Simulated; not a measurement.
# B3N6LiSr3Tb, PBE: a self-consistent calculation at fixed positions

Program: an electronic-structure code (development build), plane waves with its own PAW datasets. The cell is a crystal's, with a point defect. It was generated, and needn't be a real material.

## Input

Lengths are in Å, energies in eV and positions fractional. Keys for the starting density, mixing and convergence are left out.

```yaml
crystal:
  lattice:
    - [-3.799795, 3.789425, 3.768797]
    - [3.81247, -3.796005, 3.788052]
    - [3.772692, 3.768902, -3.775377]
  atoms:
    - { symbol: B, position: [0.029437, 0.529318, 0.522782] }
    - { symbol: B, position: [0.500479, 0.0149, 0.48407] }
    - { symbol: B, position: [0.492157, 0.49937, 0.996084] }
    - { symbol: "N", position: [0.992372, 0.317718, 0.329124] }
    - { symbol: "N", position: [0.332765, 0.008312, 0.293195] }
    - { symbol: "N", position: [0.989824, 0.662721, 0.677295] }
    - { symbol: "N", position: [0.707941, 0.041918, 0.709153] }
    - { symbol: "N", position: [0.331282, 0.335986, 0.027552] }
    - { symbol: "N", position: [0.694303, 0.689243, 0.021402] }
    - { symbol: Li, position: [0.979468, 0.998035, 0.0117] }
    - { symbol: Sr, position: [0.501289, 0.531708, 0.521764] }
    - { symbol: Sr, position: [0.484264, 0.979543, 0.009231] }
    - { symbol: Tb, position: [0.016942, 0.027139, 0.527971] }
    - { symbol: Sr, position: [0.003351, 0.514804, 0.021732] }
kpoints:
  mp_grid: { grid: [4, 4, 4], shift: [0.0, 0.5, 0.0] }
magnetization:
  spin_polarized: false
scf:
  occupations: { method: fermi_dirac }
  lower_state_search: "off"
hamiltonian:
  pseudopotentials: { kind: paw }
  xc: pbe
basis:
  ecutwfc: 420
```

## Result

- Free energy: -23561.0588 eV per cell, -1682.9328 eV per atom (its zero depends on the PAW datasets)
- Energy extrapolated to zero smearing: -23560.5996 eV per cell
- Valence electrons: 91
- k-points at the start of the run: 32
- Spin: not polarised

Electrons near each atom are the smooth valence density's integral over a sphere (radii in Å: B 1.15, N 1.02, Li 1.40, Sr 1.40, Tb 1.40). The spheres may overlap, only waves up to 11 Å⁻¹ are summed, and the values aren't ionic charges.

| Atom | Electrons |
|---|---|
| B 1 | 4.48 |
| B 2 | 3.86 |
| B 3 | 4.20 |
| N 4 | 4.97 |
| N 5 | 5.08 |
| N 6 | 5.15 |
| N 7 | 4.83 |
| N 8 | 5.03 |
| N 9 | 5.01 |
| Li 10 | 2.69 |
| Sr 11 | 8.06 |
| Sr 12 | 8.13 |
| Tb 13 | 16.80 |
| Sr 14 | 8.09 |

Long-wave Fourier components of the smooth valence density, as its integral over the cell times exp(-iG·r), in electrons:

| h k l | d, Å | Re | Im |
|---|---|---|---|
| 1 -1 0 | 5.373 | 8.92 | 2.21 |
| 0 1 0 | 5.362 | 9.08 | -0.77 |
| 0 1 -1 | 5.349 | -6.16 | 2.05 |
| 1 0 -1 | 5.345 | -6.90 | -1.84 |
| 1 0 0 | 5.339 | 10.4 | -1.40 |
| 0 0 1 | 5.335 | -5.28 | 0.97 |
| 1 -1 -1 | 3.792 | -12.0 | -4.40 |
| 1 -1 1 | 3.779 | -13.5 | 0.74 |
| 1 1 -1 | 3.778 | -13.1 | -1.33 |
| 1 -2 0 | 3.105 | -3.94 | 1.88 |
| 1 -2 1 | 3.098 | -18.1 | 1.70 |
| 0 2 -1 | 3.096 | -17.6 | 5.91 |
| 2 -1 -1 | 3.096 | -18.0 | 0.02 |
| 2 -1 0 | 3.091 | -2.94 | -0.13 |

This state isn't known to be the ground state.
